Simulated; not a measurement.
# Ga2Pt2Mn2, r2SCAN: a self-consistent calculation at fixed positions

Program: an electronic-structure code (development build), plane waves with its own PAW datasets. The cell is a slab in vacuum. It was generated, and needn't be a real material.

## Input

Lengths are in Å, energies in eV and positions fractional. Keys for the starting density, mixing and convergence are left out.

```yaml
crystal:
  lattice:
    - [7.082544, 0.0, 0.0]
    - [-1.312126, 4.138647, 0.0]
    - [0.0, 0.0, 10.570149]
  atoms:
    - { symbol: Ga, position: [0.490287, 0.845974, 0.201747] }
    - { symbol: Ga, position: [0.011126, 0.663732, 0.225725] }
    - { symbol: Pt, position: [0.203866, 0.666546, 0.056573] }
    - { symbol: Pt, position: [0.638836, 0.452854, 0.080774] }
    - { symbol: Mn, position: [0.892046, 0.031563, 0.094854] }
    - { symbol: Mn, position: [0.314385, 0.339024, 0.261102] }
kpoints:
  mp_grid: { grid: [3, 4, 1], shift: [0.5, 0.5, 0.0] }
magnetization:
  spin_polarized: false
scf:
  occupations: { method: fermi_dirac }
  lower_state_search: "off"
hamiltonian:
  pseudopotentials: { kind: paw }
  xc: r2scan
basis:
  ecutwfc: 500
```

## Result

- Free energy: -40451.5249 eV per cell, -6741.9208 eV per atom (its zero depends on the PAW datasets)
- Energy extrapolated to zero smearing: -40451.3518 eV per cell
- Valence electrons: 92
- k-points at the start of the run: 6
- Spin: not polarised

Electrons near each atom are the smooth valence density's integral over a sphere (radii in Å: Ga 1.40, Pt 1.40, Mn 1.40). The spheres may overlap, only waves up to 11 Å⁻¹ are summed, and the values aren't ionic charges.

| Atom | Electrons |
|---|---|
| Ga 1 | 12.18 |
| Ga 2 | 12.17 |
| Pt 3 | 16.95 |
| Pt 4 | 16.78 |
| Mn 5 | 14.01 |
| Mn 6 | 14.05 |

Long-wave Fourier components of the smooth valence density, as the integral over the cell of the density times exp(-iG·r), in electrons:

| h k l | d, Å | Re | Im |
|---|---|---|---|
| 0 0 1 | 10.570 | 47.9 | -61.2 |
| 1 0 0 | 6.751 | -0.47 | -8.64 |
| 1 0 1 | 5.690 | -5.72 | 6.09 |
| 1 0 -1 | 5.690 | 11.0 | 1.49 |
| 0 0 2 | 5.285 | -8.87 | -43.1 |
| 1 0 2 | 4.162 | 13.5 | 8.99 |
| 1 0 -2 | 4.162 | -3.03 | 12.4 |
| 0 1 0 | 4.139 | -14.0 | 13.0 |
| 1 -1 0 | 4.128 | -0.70 | 1.50 |
| 0 1 1 | 3.854 | 1.32 | 17.7 |
| 0 1 -1 | 3.854 | -14.0 | 1.92 |
| 1 -1 1 | 3.845 | -3.10 | -1.39 |
| 1 -1 -1 | 3.845 | -6.25 | 2.76 |
| 0 0 3 | 3.523 | -6.01 | -8.36 |

This state isn't known to be the ground state. Spin polarisation was switched off, and a magnetic state may lie much lower.
